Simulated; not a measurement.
# Bi2C2O8, PBE: a self-consistent calculation at fixed positions

Program: an electronic-structure code (development build), plane waves with its own PAW datasets. The cell is a known structure type with other elements put in, at an estimated volume. It was generated, and needn't be a real material.

## Input

Lengths are in Å, energies in eV and positions fractional. Keys for the starting density, mixing and convergence are left out.

```yaml
crystal:
  lattice:
    - [4.627169, 0.0, 0.0]
    - [0.0, 6.700253, 0.0]
    - [-0.489429, 0.0, 4.431037]
  atoms:
    - { symbol: Bi, position: [0.1424, 0.25, 0.1671] }
    - { symbol: Bi, position: [0.8576, 0.75, 0.8329] }
    - { symbol: C, position: [0.3733, 0.75, 0.3027] }
    - { symbol: C, position: [0.6267, 0.25, 0.6973] }
    - { symbol: O, position: [0.6761, 0.75, 0.2291] }
    - { symbol: O, position: [0.3239, 0.25, 0.7709] }
    - { symbol: O, position: [0.6013, 0.25, 0.3655] }
    - { symbol: O, position: [0.3987, 0.75, 0.6345] }
    - { symbol: O, position: [0.2102, 0.5802, 0.175] }
    - { symbol: O, position: [0.7898, 0.0802, 0.825] }
    - { symbol: O, position: [0.7898, 0.4198, 0.825] }
    - { symbol: O, position: [0.2102, 0.9198, 0.175] }
kpoints:
  mp_grid: { grid: [4, 3, 4], shift: [0.0, 0.0, 0.0] }
magnetization:
  spin_polarized: false
scf:
  occupations: { method: fermi_dirac, width: 0.0492 }
  lower_state_search: "off"
hamiltonian:
  pseudopotentials: { kind: paw }
  xc: pbe
total_charge: -2
basis:
  ecutwfc: 420
```

## Result

- Free energy: -29808.8618 eV per cell, -2484.0718 eV per atom (its zero depends on the PAW datasets)
- Energy extrapolated to zero smearing: -29808.8618 eV per cell
- Valence electrons: 88
- k-points at the start of the run: 20
- Spin: not polarised

Electrons near each atom are the smooth valence density's integral over a sphere (radii in Å: Bi 1.40, C 1.06, O 0.95). The spheres may overlap, only waves up to 11 Å⁻¹ are summed, and the values aren't ionic charges.

| Atom | Electrons |
|---|---|
| Bi 1 | 13.03 |
| Bi 2 | 13.03 |
| C 3 | 4.92 |
| C 4 | 4.92 |
| O 5 | 5.89 |
| O 6 | 5.89 |
| O 7 | 5.84 |
| O 8 | 5.84 |
| O 9 | 5.89 |
| O 10 | 5.89 |
| O 11 | 5.89 |
| O 12 | 5.89 |

Long-wave Fourier components of the smooth valence density, as its integral over the cell times exp(-iG·r), in electrons:

| h k l | d, Å | Re | Im |
|---|---|---|---|
| 1 0 0 | 4.599 | 1.55 | 0.00 |
| 0 0 1 | 4.431 | 12.7 | 0.00 |
| 1 1 0 | 3.792 | -4.97 | 0.00 |
| 1 -1 0 | 3.792 | 4.97 | 0.00 |
| 0 1 1 | 3.696 | -0.89 | 0.00 |
| 0 1 -1 | 3.696 | 0.89 | 0.00 |
| 1 0 -1 | 3.382 | 31.7 | 0.00 |
| 0 2 0 | 3.350 | -30.7 | 0.00 |
| 1 0 1 | 3.029 | -4.74 | 0.00 |
| 1 1 -1 | 3.019 | 0.15 | 0.00 |
| 1 -1 -1 | 3.019 | -0.15 | 0.00 |
| 1 1 1 | 2.760 | -14.0 | 0.00 |
| 1 -1 1 | 2.760 | 14.0 | 0.00 |
| 1 2 0 | 2.708 | 6.11 | 0.00 |

This state isn't known to be the ground state.
